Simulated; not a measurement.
# BaO2, r2SCAN: a self-consistent calculation at fixed positions

Program: an electronic-structure code (development build), plane waves with its own PAW datasets. The cell is a known structure type with other elements put in, then strained and with its atoms displaced. It was generated, and needn't be a real material.

## Input

Lengths are in Å, energies in eV and positions fractional. Keys for the starting density, mixing and convergence are left out.

```yaml
crystal:
  lattice:
    - [0.090127, 2.962838, 2.929889]
    - [3.086661, 0.045883, 2.974134]
    - [3.145262, 3.065684, -0.012718]
  atoms:
    - { symbol: Ba, position: [0.973968, 0.987183, 0.989959] }
    - { symbol: O, position: [0.261826, 0.25493, 0.246825] }
    - { symbol: O, position: [0.761419, 0.749984, 0.732597] }
kpoints:
  mp_grid: { grid: [5, 5, 5], shift: [0.5, 0.0, 0.5] }
magnetization:
  spin_polarized: false
scf:
  occupations: { method: fermi_dirac }
  lower_state_search: "off"
hamiltonian:
  pseudopotentials: { kind: paw }
  xc: r2scan
basis:
  ecutwfc: 500
```

## Result

- Free energy: -7099.5591 eV per cell, -2366.5197 eV per atom (its zero depends on the PAW datasets)
- Energy extrapolated to zero smearing: -7099.4379 eV per cell
- Valence electrons: 22
- k-points at the start of the run: 63
- Spin: not polarised

Electrons near each atom are the smooth valence density's integral over a sphere (radii in Å: Ba 1.40, O 0.95). The spheres may overlap, only waves up to 11 Å⁻¹ are summed, and the values aren't ionic charges.

| Atom | Electrons |
|---|---|
| Ba 1 | 7.46 |
| O 2 | 5.44 |
| O 3 | 5.43 |

Long-wave Fourier components of the smooth valence density, as the integral over the cell of the density times exp(-iG·r), in electrons:

| h k l | d, Å | Re | Im |
|---|---|---|---|
| 0 0 1 | 3.536 | 4.09 | 0.26 |
| 1 1 1 | 3.515 | 4.90 | 1.32 |
| 0 1 0 | 3.448 | 4.21 | 0.35 |
| 1 0 0 | 3.380 | 4.18 | 0.67 |
| 0 1 1 | 3.068 | -5.45 | 0.07 |
| 1 0 1 | 2.988 | -5.53 | 0.84 |
| 1 1 0 | 2.958 | -5.53 | 1.59 |
| 1 1 2 | 2.195 | 7.96 | 0.80 |
| 1 2 1 | 2.141 | 7.65 | 0.25 |
| 0 1 -1 | 2.123 | 7.65 | -0.49 |
| 1 0 -1 | 2.118 | 7.59 | -0.75 |
| 1 -1 0 | 2.090 | 7.47 | -0.27 |
| 2 1 1 | 2.082 | 7.24 | -0.08 |
| 1 2 2 | 1.867 | -0.09 | 0.24 |

This state isn't known to be the ground state.
